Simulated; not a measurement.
# Gd2Pd4Al6, PBE: a self-consistent calculation at fixed positions

Program: an electronic-structure code (development build), plane waves with its own PAW datasets. The cell is a slab in vacuum. It was generated, and needn't be a real material.

## Input

Lengths are in Å, energies in eV and positions fractional. Keys for the starting density, mixing and convergence are left out.

```yaml
crystal:
  lattice:
    - [5.440159, 0.0, 0.0]
    - [-0.166793, 4.250002, 0.0]
    - [0.0, 0.0, 24.69179203]
  atoms:
    - { symbol: Gd, position: [0.581689, 0.023595, 0.46485754] }
    - { symbol: Gd, position: [0.004774, 0.024461, 0.65575605] }
    - { symbol: Pd, position: [0.596857, 0.024463, 0.34424395] }
    - { symbol: Pd, position: [0.085773, 0.032463, 0.52810914] }
    - { symbol: Pd, position: [0.058088, 0.968181, 0.4043914] }
    - { symbol: Pd, position: [0.557551, 0.958341, 0.59872172] }
    - { symbol: Al, position: [0.822449, 0.490964, 0.37487297] }
    - { symbol: Al, position: [0.296159, 0.493122, 0.55933416] }
    - { symbol: Al, position: [0.315221, 0.506255, 0.37088379] }
    - { symbol: Al, position: [0.818655, 0.491325, 0.56095177] }
    - { symbol: Al, position: [0.049511, 0.48026, 0.47381199] }
    - { symbol: Al, position: [0.554095, 0.477353, 0.65441368] }
kpoints:
  mp_grid: { grid: [4, 4, 1], shift: [0.0, 0.0, 0.0] }
magnetization:
  spin_polarized: false
scf:
  occupations: { method: fermi_dirac }
  lower_state_search: "off"
hamiltonian:
  pseudopotentials: { kind: paw }
  xc: pbe
efield:
  axis: 3
  dipole_correction: true
  amplitude: 0.211
basis:
  ecutwfc: 420
```

## Result

- Free energy: -49771.9200 eV per cell, -4147.6600 eV per atom (its zero depends on the PAW datasets)
- Energy extrapolated to zero smearing: -49770.9764 eV per cell
- Valence electrons: 126
- k-points at the start of the run: 10
- Spin: not polarised

Electrons near each atom are the smooth valence density's integral over a sphere (radii in Å: Gd 1.40, Pd 1.40, Al 1.40). The spheres may overlap, only waves up to 11 Å⁻¹ are summed, and the values aren't ionic charges.

| Atom | Electrons |
|---|---|
| Gd 1 | 15.82 |
| Gd 2 | 15.81 |
| Pd 3 | 17.27 |
| Pd 4 | 17.57 |
| Pd 5 | 17.40 |
| Pd 6 | 17.46 |
| Al 7 | 2.29 |
| Al 8 | 2.40 |
| Al 9 | 2.03 |
| Al 10 | 2.29 |
| Al 11 | 2.46 |
| Al 12 | 2.09 |

Long-wave Fourier components of the smooth valence density, as its integral over the cell times exp(-iG·r), in electrons:

| h k l | d, Å | Re | Im |
|---|---|---|---|
| 0 0 1 | 24.692 | -98.3 | -0.69 |
| 0 0 2 | 12.346 | 36.4 | 1.31 |
| 0 0 3 | 8.231 | 15.5 | -1.25 |
| 0 0 4 | 6.173 | -29.1 | 0.20 |
| 1 0 0 | 5.436 | 2.69 | 7.72 |
| 1 0 1 | 5.309 | 0.80 | 5.84 |
| 1 0 -1 | 5.309 | -6.60 | -13.0 |
| 1 0 2 | 4.975 | -0.05 | -11.0 |
| 1 0 -2 | 4.975 | 6.57 | 0.94 |
| 0 0 5 | 4.938 | 10.9 | 1.00 |
| 1 0 3 | 4.536 | -3.86 | 2.04 |
| 1 0 -3 | 4.536 | -2.92 | 18.5 |
| 0 1 0 | 4.250 | 74.6 | -3.09 |
| 0 1 1 | 4.188 | -58.7 | 0.87 |

This state isn't known to be the ground state.
